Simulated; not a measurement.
# PdI2Cs2Br4, a composed functional +U: a self-consistent calculation at fixed positions

Program: an electronic-structure code (development build), plane waves with its own PAW datasets. The cell is a slab in vacuum. It was generated, and needn't be a real material.

## Input

Lengths are in Å, energies in eV and positions fractional. Keys for the starting density, mixing and convergence are left out.

```yaml
crystal:
  lattice:
    - [7.463236, 0.0, 0.0]
    - [2.217947, -7.31957, 0.0]
    - [0.0, 0.0, 20.63431523]
  atoms:
    - { symbol: Pd, position: [0.596941, 0.390972, 0.5815988] }
    - { symbol: I, position: [0.930115, 0.080988, 0.58806484] }
    - { symbol: I, position: [0.238194, 0.764915, 0.58011631] }
    - { symbol: Cs, position: [0.592538, 0.904466, 0.43257304] }
    - { symbol: Cs, position: [0.105398, 0.398672, 0.43143605] }
    - { symbol: Br, position: [0.116515, 0.885565, 0.41193516] }
    - { symbol: Br, position: [0.799327, 0.605669, 0.5806137] }
    - { symbol: Br, position: [0.589057, 0.405155, 0.46493899] }
    - { symbol: Br, position: [0.387912, 0.191391, 0.58508498] }
kpoints:
  mp_grid: { grid: [3, 3, 1], shift: [0.5, 0.0, 0.0] }
magnetization:
  spin_polarized: true
scf:
  occupations: { method: fermi_dirac }
hamiltonian:
  pseudopotentials: { kind: paw }
  xc: { exchange: r2scan, correlation: pbe }
  hubbard:
    projectors: all-electron-ortho-atomic
    sites: [{ species: Pd, l: d, u_eff: 0.91 }]
efield:
  axis: 3
  dipole_correction: true
basis:
  ecutwfc: 500
```

## Result

- Free energy: -44588.3566 eV per cell, -4954.2618 eV per atom (its zero depends on the PAW datasets)
- Energy extrapolated to zero smearing: -44588.3188 eV per cell
- Valence electrons: 98
- k-points at the start of the run: 5
- Spin: collinear, with every site's spin moment under 0.01 μB

Electrons near each atom are the smooth valence density's integral over a sphere (radii in Å: Pd 1.40, I 1.40, Cs 1.40, Br 1.40). The spheres may overlap, only waves up to 11 Å⁻¹ are summed, and the values aren't ionic charges.

| Atom | Electrons |
|---|---|
| Pd 1 | 17.12 |
| I 2 | 15.00 |
| I 3 | 14.99 |
| Cs 4 | 6.68 |
| Cs 5 | 6.68 |
| Br 6 | 6.10 |
| Br 7 | 6.06 |
| Br 8 | 6.13 |
| Br 9 | 6.07 |

Eigenvalues of the Hubbard occupation matrices (spin up; spin down):

- Pd 1 4d: 0.61 0.90 0.99 0.99 0.99; 0.61 0.90 0.99 0.99 0.99

Long-wave Fourier components of the smooth valence density, as its integral over the cell times exp(-iG·r), in electrons:

| h k l | d, Å | Re | Im |
|---|---|---|---|
| 0 0 1 | 20.634 | -84.9 | 20.3 |
| 0 0 2 | 10.317 | 50.9 | -33.4 |
| 0 1 0 | 7.320 | -0.56 | -3.92 |
| 1 0 0 | 7.143 | -1.96 | 0.97 |
| 0 1 1 | 6.898 | 5.49 | 2.39 |
| 0 1 -1 | 6.898 | -2.60 | 4.77 |
| 0 0 3 | 6.878 | -8.53 | 35.2 |
| 1 0 1 | 6.750 | -0.56 | -2.67 |
| 1 0 -1 | 6.750 | 5.80 | 0.33 |
| 1 1 0 | 6.066 | 34.0 | -0.41 |
| 0 1 2 | 5.970 | -9.76 | -0.65 |
| 0 1 -2 | 5.970 | 2.75 | -4.60 |
| 1 0 2 | 5.873 | 0.83 | 3.98 |
| 1 0 -2 | 5.873 | -9.05 | -0.80 |

This state isn't known to be the ground state.
